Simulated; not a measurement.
# KRh2P2, PBE: a self-consistent calculation at fixed positions

Program: an electronic-structure code (development build), plane waves with its own PAW datasets. The cell is strained, with displaced atoms. It was generated, and needn't be a real material.

## Input

Lengths are in Å, energies in eV and positions fractional. Keys for the starting density, mixing and convergence are left out.

```yaml
crystal:
  lattice:
    - [0.063495, 3.964068, 0.044082]
    - [3.838526, 0.063495, -0.055722]
    - [2.044162, 1.940088, -6.792533]
  atoms:
    - { symbol: K, position: [0.001193, 0.010978, 0.994058] }
    - { symbol: Rh, position: [0.74691, 0.241086, 0.499564] }
    - { symbol: Rh, position: [0.249338, 0.746908, 0.499041] }
    - { symbol: P, position: [0.375947, 0.372676, 0.275807] }
    - { symbol: P, position: [0.641288, 0.640804, 0.717677] }
kpoints:
  mp_grid: { grid: [5, 5, 3], shift: [0.5, 0.5, 0.0] }
magnetization:
  spin_polarized: false
scf:
  occupations: { method: fermi_dirac }
  lower_state_search: "off"
hamiltonian:
  pseudopotentials: { kind: paw }
  xc: pbe
basis:
  ecutwfc: 420
```

## Result

- Free energy: -15858.0328 eV per cell, -3171.6066 eV per atom (its zero depends on the PAW datasets)
- Energy extrapolated to zero smearing: -15858.0072 eV per cell
- Valence electrons: 53
- k-points at the start of the run: 38
- Spin: not polarised

Electrons near each atom are the smooth valence density's integral over a sphere (radii in Å: K 1.40, Rh 1.40, P 1.39). The spheres may overlap, only waves up to 11 Å⁻¹ are summed, and the values aren't ionic charges.

| Atom | Electrons |
|---|---|
| K 1 | 7.85 |
| Rh 2 | 16.37 |
| Rh 3 | 16.35 |
| P 4 | 4.57 |
| P 5 | 4.63 |

Long-wave Fourier components of the smooth valence density, as its integral over the cell times exp(-iG·r), in electrons:

| h k l | d, Å | Re | Im |
|---|---|---|---|
| 0 0 1 | 6.783 | -24.6 | 0.12 |
| 1 0 0 | 3.826 | 2.28 | 0.14 |
| 1 0 1 | 3.780 | 2.99 | 0.29 |
| 0 1 1 | 3.719 | 2.39 | -0.14 |
| 0 1 0 | 3.664 | 3.00 | -0.25 |
| 0 0 2 | 3.392 | 24.7 | 0.44 |
| 1 0 -1 | 3.014 | 8.19 | -0.44 |
| 0 1 2 | 2.968 | 8.25 | 0.04 |
| 1 0 2 | 2.947 | 7.75 | 0.29 |
| 0 1 -1 | 2.885 | 7.02 | -0.69 |
| 1 1 1 | 2.802 | -12.4 | -1.51 |
| 1 -1 0 | 2.711 | -12.1 | 0.76 |
| 1 1 2 | 2.595 | 22.4 | 1.13 |
| 1 1 0 | 2.586 | 22.7 | 0.62 |

This state isn't known to be the ground state.
